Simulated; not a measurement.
# Co2HB4, PBE with spin-orbit coupling: a self-consistent calculation at fixed positions

Program: an electronic-structure code (development build), plane waves with its own PAW datasets. The cell is a known structure type with other elements put in, at an estimated volume. It was generated, and needn't be a real material.

## Input

Lengths are in Å, energies in eV and positions fractional. Keys for the starting density, mixing and convergence are left out.

```yaml
crystal:
  lattice:
    - [0.0, 0.0, 2.85911325]
    - [2.91690181, 0.0, 0.0]
    - [1.4584514, 5.95411748, -1.42955712]
  atoms:
    - { symbol: Co, position: [0.18, 0.82, 0.36], spin: 3, spin_axis: [0.2317, 0.94591, -0.22711] }
    - { symbol: Co, position: [0.82, 0.18, 0.64], spin: 3, spin_axis: [0.2317, 0.94591, -0.22711] }
    - { symbol: H, position: [0.5, 0.0, 0.0] }
    - { symbol: B, position: [0.375, 0.625, 0.75] }
    - { symbol: B, position: [0.625, 0.375, 0.25] }
    - { symbol: B, position: [0.944, 0.556, 0.888] }
    - { symbol: B, position: [0.056, 0.444, 0.112] }
kpoints:
  mp_grid: { grid: [6, 6, 3], shift: [0.5, 0.5, 0.0] }
magnetization:
  noncollinear: true
  spin_orbit: true
scf:
  occupations: { method: fermi_dirac }
hamiltonian:
  pseudopotentials: { kind: paw_fr }
  xc: pbe
basis:
  ecutwfc: 420
```

## Result

- Free energy: -10887.7367 eV per cell, -1555.3910 eV per atom (its zero depends on the PAW datasets)
- Energy extrapolated to zero smearing: -10887.6588 eV per cell
- Valence electrons: 47
- k-points at the start of the run: 54
- Spin: spinor wavefunctions
- Total spin moment of the cell: about (0.7, 0.8, -0.4) μB

Electrons near each atom are the smooth valence density's integral over a sphere (radii in Å: Co 1.39, H 0.66, B 1.15). The spheres may overlap, only waves up to 11 Å⁻¹ are summed, and the values aren't ionic charges. The spin moments are the program's own, under a smooth weight round each atom that overlaps its neighbours', so an atom can show some of a neighbour's spin and they needn't add up to the total.

| Atom | Electrons | Spin moment (x, y, z), μB |
|---|---|---|
| Co 1 | 17.32 | 0.32, 0.37, -0.17 |
| Co 2 | 17.32 | 0.32, 0.37, -0.17 |
| H 3 | 0.43 | 0.04, 0.05, -0.02 |
| B 4 | 3.34 | 0.03, 0.04, -0.02 |
| B 5 | 3.34 | 0.03, 0.04, -0.02 |
| B 6 | 4.02 | 0.03, 0.04, -0.02 |
| B 7 | 4.02 | 0.03, 0.04, -0.02 |

Long-wave Fourier components of the smooth valence density, as its integral over the cell times exp(-iG·r), in electrons:

| h k l | d, Å | Re | Im |
|---|---|---|---|
| 0 0 1 | 5.954 | -15.2 | 0.00 |
| 0 0 2 | 2.977 | -6.39 | 0.00 |
| 0 1 1 | 2.833 | 6.52 | 0.00 |
| 0 1 0 | 2.833 | 6.52 | 0.00 |
| 1 0 -1 | 2.780 | 10.5 | 0.00 |
| 1 0 0 | 2.780 | 10.5 | 0.00 |
| 0 1 2 | 2.350 | -20.5 | 0.00 |
| 0 1 -1 | 2.350 | -20.5 | 0.00 |
| 1 0 -2 | 2.320 | -19.1 | 0.00 |
| 1 0 1 | 2.320 | -19.1 | 0.00 |
| 1 1 0 | 2.042 | 18.9 | 0.00 |
| 1 -1 -1 | 2.042 | 18.9 | 0.00 |
| 0 0 3 | 1.985 | 16.4 | 0.00 |
| 1 -1 -2 | 1.931 | -12.9 | 0.00 |

This state isn't known to be the ground state.
